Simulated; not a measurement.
# OsZnBa2O6, PBE +U with spin-orbit coupling: a self-consistent calculation at fixed positions

Program: an electronic-structure code (development build), plane waves with its own PAW datasets. The cell is a known structure type with other elements put in, at an estimated volume. It was generated, and needn't be a real material.

## Input

Lengths are in Å, energies in eV and positions fractional. Keys for the starting density, mixing and convergence are left out.

```yaml
crystal:
  lattice:
    - [0.0, 4.02028739, 4.02028739]
    - [4.02028739, 0.0, 4.02028739]
    - [4.02028739, 4.02028739, 0.0]
  atoms:
    - { symbol: Os, position: [0.0, 0.0, 0.0] }
    - { symbol: Zn, position: [0.5, 0.5, 0.5] }
    - { symbol: Ba, position: [0.25, 0.25, 0.25] }
    - { symbol: Ba, position: [0.75, 0.75, 0.75] }
    - { symbol: O, position: [0.763662743, 0.236337257, 0.236337257] }
    - { symbol: O, position: [0.236337257, 0.763662743, 0.763662743] }
    - { symbol: O, position: [0.236337257, 0.763662743, 0.236337257] }
    - { symbol: O, position: [0.763662743, 0.236337257, 0.763662743] }
    - { symbol: O, position: [0.236337257, 0.236337257, 0.763662743] }
    - { symbol: O, position: [0.763662743, 0.763662743, 0.236337257] }
kpoints:
  mp_grid: { grid: [4, 4, 4], shift: [0.0, 0.0, 0.0] }
magnetization:
  noncollinear: true
  spin_orbit: true
scf:
  occupations: { method: fermi_dirac, width: 0.0249 }
hamiltonian:
  pseudopotentials: { kind: paw_fr }
  xc: pbe
  hubbard:
    projectors: all-electron-ortho-atomic
    sites: [{ species: Os, l: d, u_eff: 3.83 }]
basis:
  ecutwfc: 420
```

## Result

- Free energy: -30046.0790 eV per cell, -3004.6079 eV per atom (its zero depends on the PAW datasets)
- Energy extrapolated to zero smearing: -30046.0790 eV per cell
- Valence electrons: 84
- k-points at the start of the run: 36 (the crystal's symmetry wasn't imposed)
- Spin: spinor wavefunctions, with every site's spin moment under 0.01 μB

Electrons near each atom are the smooth valence density's integral over a sphere (radii in Å: Os 1.40, Zn 1.40, Ba 1.40, O 0.95). The spheres may overlap, only waves up to 11 Å⁻¹ are summed, and the values aren't ionic charges.

| Atom | Electrons |
|---|---|
| Os 1 | 16.03 |
| Zn 2 | 11.43 |
| Ba 3 | 7.40 |
| Ba 4 | 7.40 |
| O 5 | 5.74 |
| O 6 | 5.74 |
| O 7 | 5.74 |
| O 8 | 5.74 |
| O 9 | 5.74 |
| O 10 | 5.74 |

Eigenvalues of the Hubbard occupation matrices (spin and orbital together):

- Os 1 5d: 0.44 0.44 0.44 0.44 0.46 0.46 0.57 0.57 0.96 0.96

Long-wave Fourier components of the smooth valence density, as its integral over the cell times exp(-iG·r), in electrons:

| h k l | d, Å | Re | Im |
|---|---|---|---|
| 0 0 1 | 4.642 | 4.83 | 0.00 |
| 0 1 0 | 4.642 | 4.83 | 0.00 |
| 1 0 0 | 4.642 | 4.83 | 0.00 |
| 1 1 1 | 4.642 | 4.83 | 0.00 |
| 0 1 1 | 4.020 | 20.6 | 0.00 |
| 1 0 1 | 4.020 | 20.6 | 0.00 |
| 1 1 0 | 4.020 | 20.6 | 0.00 |
| 0 1 -1 | 2.843 | 14.3 | 0.00 |
| 1 0 -1 | 2.843 | 14.3 | 0.00 |
| 1 1 2 | 2.843 | 14.2 | 0.00 |
| 1 2 1 | 2.843 | 14.2 | 0.00 |
| 1 -1 0 | 2.843 | 14.3 | 0.00 |
| 2 1 1 | 2.843 | 14.2 | 0.00 |
| 0 1 2 | 2.424 | -1.16 | 0.00 |

A later search on this cell and these settings reached a state 28 meV per atom lower, so the state above isn't the ground state.
